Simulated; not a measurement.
# PClK2, r2SCAN: a self-consistent calculation at fixed positions

Program: an electronic-structure code (development build), plane waves with its own PAW datasets. The cell is a known structure type with other elements put in, then strained and with its atoms displaced. It was generated, and needn't be a real material.

## Input

Lengths are in Å, energies in eV and positions fractional. Keys for the starting density, mixing and convergence are left out.

```yaml
crystal:
  lattice:
    - [2.289255, 3.956544, 0.086205]
    - [-2.316413, 3.972223, 0.038442]
    - [-2.229284, 1.446935, 7.54146]
  atoms:
    - { symbol: P, position: [0.538088, 0.985239, 0.504019] }
    - { symbol: Cl, position: [0.002718, 0.957303, 0.004115] }
    - { symbol: K, position: [0.197043, 0.536153, 0.73175] }
    - { symbol: K, position: [0.724515, 0.466437, 0.302542] }
kpoints:
  mp_grid: { grid: [5, 5, 3], shift: [0.5, 0.0, 0.0] }
magnetization:
  spin_polarized: false
scf:
  occupations: { method: cold, width: 0.1678 }
  lower_state_search: "off"
hamiltonian:
  pseudopotentials: { kind: paw }
  xc: r2scan
basis:
  ecutwfc: 500
```

## Result

- Free energy: -4929.5542 eV per cell, -1232.3885 eV per atom (its zero depends on the PAW datasets)
- Energy extrapolated to zero smearing: -4929.5378 eV per cell
- Valence electrons: 30
- k-points at the start of the run: 38
- Spin: not polarised

Electrons near each atom are the smooth valence density's integral over a sphere (radii in Å: P 1.39, Cl 1.28, K 1.40). The spheres may overlap, only waves up to 11 Å⁻¹ are summed, and the values aren't ionic charges.

| Atom | Electrons |
|---|---|
| P 1 | 4.06 |
| Cl 2 | 6.18 |
| K 3 | 7.85 |
| K 4 | 7.87 |

Long-wave Fourier components of the smooth valence density, as its integral over the cell times exp(-iG·r), in electrons:

| h k l | d, Å | Re | Im |
|---|---|---|---|
| 0 0 1 | 7.541 | -1.29 | 0.32 |
| 0 1 1 | 3.932 | 2.00 | 0.97 |
| 1 0 0 | 3.932 | 3.18 | 0.84 |
| 1 1 0 | 3.883 | 3.52 | 2.00 |
| 1 1 1 | 3.777 | -4.75 | -0.96 |
| 0 0 2 | 3.770 | -3.24 | 1.94 |
| 0 1 0 | 3.769 | -4.61 | 1.58 |
| 1 0 -1 | 3.706 | -3.95 | -4.59 |
| 1 0 1 | 3.302 | 16.4 | 0.69 |
| 0 1 2 | 3.259 | 16.2 | -1.38 |
| 1 1 -1 | 3.199 | 15.1 | 4.17 |
| 1 1 2 | 3.029 | 4.97 | 1.12 |
| 0 1 -1 | 2.998 | 5.97 | 1.25 |
| 1 0 -2 | 2.935 | 4.91 | 1.98 |

This state isn't known to be the ground state.
